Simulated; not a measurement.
# P2N2, PBE0: a self-consistent calculation at fixed positions

Program: an electronic-structure code (development build), plane waves with its own PAW datasets. The cell is a known structure type with other elements put in, then strained and with its atoms displaced. It was generated, and needn't be a real material.

## Input

Lengths are in Å, energies in eV and positions fractional. Keys for the starting density, mixing and convergence are left out.

```yaml
crystal:
  lattice:
    - [1.622905, 2.787603, -0.017051]
    - [-1.561427, 2.752108, 0.050483]
    - [-0.175429, 0.050141, 7.802806]
  atoms:
    - { symbol: P, position: [0.018237, 0.996491, 0.513465] }
    - { symbol: P, position: [0.372586, 0.362073, 0.993539] }
    - { symbol: "N", position: [0.034735, 0.988065, 0.003548] }
    - { symbol: "N", position: [0.32859, 0.341475, 0.489281] }
kpoints:
  mp_grid: { grid: [4, 4, 1], shift: [0, 0, 0] }
magnetization:
  spin_polarized: false
scf:
  occupations: { method: cold, width: 0.0301 }
hamiltonian:
  pseudopotentials: { kind: paw }
  xc: pbe0
basis:
  ecutwfc: 420
```

## Result

The hybrid ran on the mesh above. Its free energy and density were then corrected to a 6×7×3 mesh, by adding the change that a PBE run showed between the two meshes.

- Free energy: -2274.8496 eV per cell, -568.7124 eV per atom (its zero depends on the PAW datasets)
- Valence electrons: 20
- k-points at the start of the run: 10
- Spin: not polarised

Electrons near each atom are the smooth valence density's integral over a sphere (radii in Å: P 1.39, N 1.02). The spheres may overlap, only waves up to 11 Å⁻¹ are summed, and the values aren't ionic charges.

| Atom | Electrons |
|---|---|
| P 1 | 5.12 |
| P 2 | 5.22 |
| N 3 | 4.99 |
| N 4 | 4.96 |

Long-wave Fourier components of the smooth valence density, as its integral over the cell times exp(-iG·r), in electrons:

| h k l | d, Å | Re | Im |
|---|---|---|---|
| 0 0 1 | 7.797 | 0.02 | 0.13 |
| 0 0 2 | 3.898 | 12.7 | 0.10 |
| 1 0 0 | 2.786 | 2.05 | -4.73 |
| 1 1 0 | 2.769 | 2.88 | 3.64 |
| 0 1 0 | 2.732 | 1.92 | -3.43 |
| 1 0 -1 | 2.650 | 2.43 | 1.13 |
| 1 1 1 | 2.620 | 3.21 | -1.57 |
| 0 1 1 | 2.615 | 2.60 | 1.99 |
| 0 0 3 | 2.599 | 0.11 | -0.28 |
| 1 1 -1 | 2.599 | 3.02 | -1.94 |
| 1 0 1 | 2.598 | 2.24 | 1.40 |
| 0 1 -1 | 2.543 | 2.80 | 1.68 |
| 1 0 -2 | 2.302 | 1.20 | -2.87 |
| 0 1 2 | 2.285 | 1.74 | -2.98 |

This state isn't known to be the ground state.
